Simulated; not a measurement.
# NaFeO2, PBE: a self-consistent calculation at fixed positions

Program: an electronic-structure code (development build), plane waves with its own PAW datasets. The cell is a known structure type with other elements put in, at an estimated volume. It was generated, and needn't be a real material.

## Input

Lengths are in Å, energies in eV and positions fractional. Keys for the starting density, mixing and convergence are left out.

```yaml
crystal:
  lattice:
    - [2.99197, 0.0, 0.0]
    - [-1.495985, 2.591125, 0.0]
    - [0.0, -1.727414, 5.125217]
  atoms:
    - { symbol: Na, position: [0.5, 0.0, 0.5] }
    - { symbol: Fe, position: [0.0, 0.0, 0.0] }
    - { symbol: O, position: [0.262, 0.524, 0.786] }
    - { symbol: O, position: [0.738, 0.476, 0.214] }
kpoints:
  mp_grid: { grid: [7, 7, 4], shift: [0.0, 0.5, 0.5] }
magnetization:
  spin_polarized: false
scf:
  occupations: { method: fermi_dirac, width: 0.0129 }
  lower_state_search: "off"
hamiltonian:
  pseudopotentials: { kind: paw }
  xc: pbe
basis:
  ecutwfc: 420
```

## Result

- Free energy: -7101.7381 eV per cell, -1775.4345 eV per atom (its zero depends on the PAW datasets)
- Energy extrapolated to zero smearing: -7101.7326 eV per cell
- Valence electrons: 37
- k-points at the start of the run: 56
- Spin: not polarised

Electrons near each atom are the smooth valence density's integral over a sphere (radii in Å: Na 1.40, Fe 1.40, O 0.95). The spheres may overlap, only waves up to 11 Å⁻¹ are summed, and the values aren't ionic charges.

| Atom | Electrons |
|---|---|
| Na 1 | 8.71 |
| Fe 2 | 16.02 |
| O 3 | 5.64 |
| O 4 | 5.64 |

Long-wave Fourier components of the smooth valence density, as its integral over the cell times exp(-iG·r), in electrons:

| h k l | d, Å | Re | Im |
|---|---|---|---|
| 0 0 1 | 5.125 | 8.50 | 0.00 |
| 0 0 2 | 2.563 | 9.31 | 0.00 |
| 0 1 -1 | 2.555 | 3.47 | 0.00 |
| 1 0 0 | 2.555 | 3.47 | 0.00 |
| 1 -1 0 | 2.555 | 3.47 | 0.00 |
| 0 1 0 | 2.455 | 8.52 | 0.00 |
| 1 0 -1 | 2.455 | 8.52 | 0.00 |
| 1 -1 1 | 2.455 | 8.52 | 0.00 |
| 0 1 -2 | 2.149 | 20.9 | 0.00 |
| 1 0 1 | 2.149 | 20.9 | 0.00 |
| 1 -1 -1 | 2.149 | 20.9 | 0.00 |
| 0 1 1 | 1.982 | 0.93 | 0.00 |
| 1 0 -2 | 1.982 | 0.93 | 0.00 |
| 1 -1 2 | 1.982 | 0.93 | 0.00 |

This state isn't known to be the ground state.
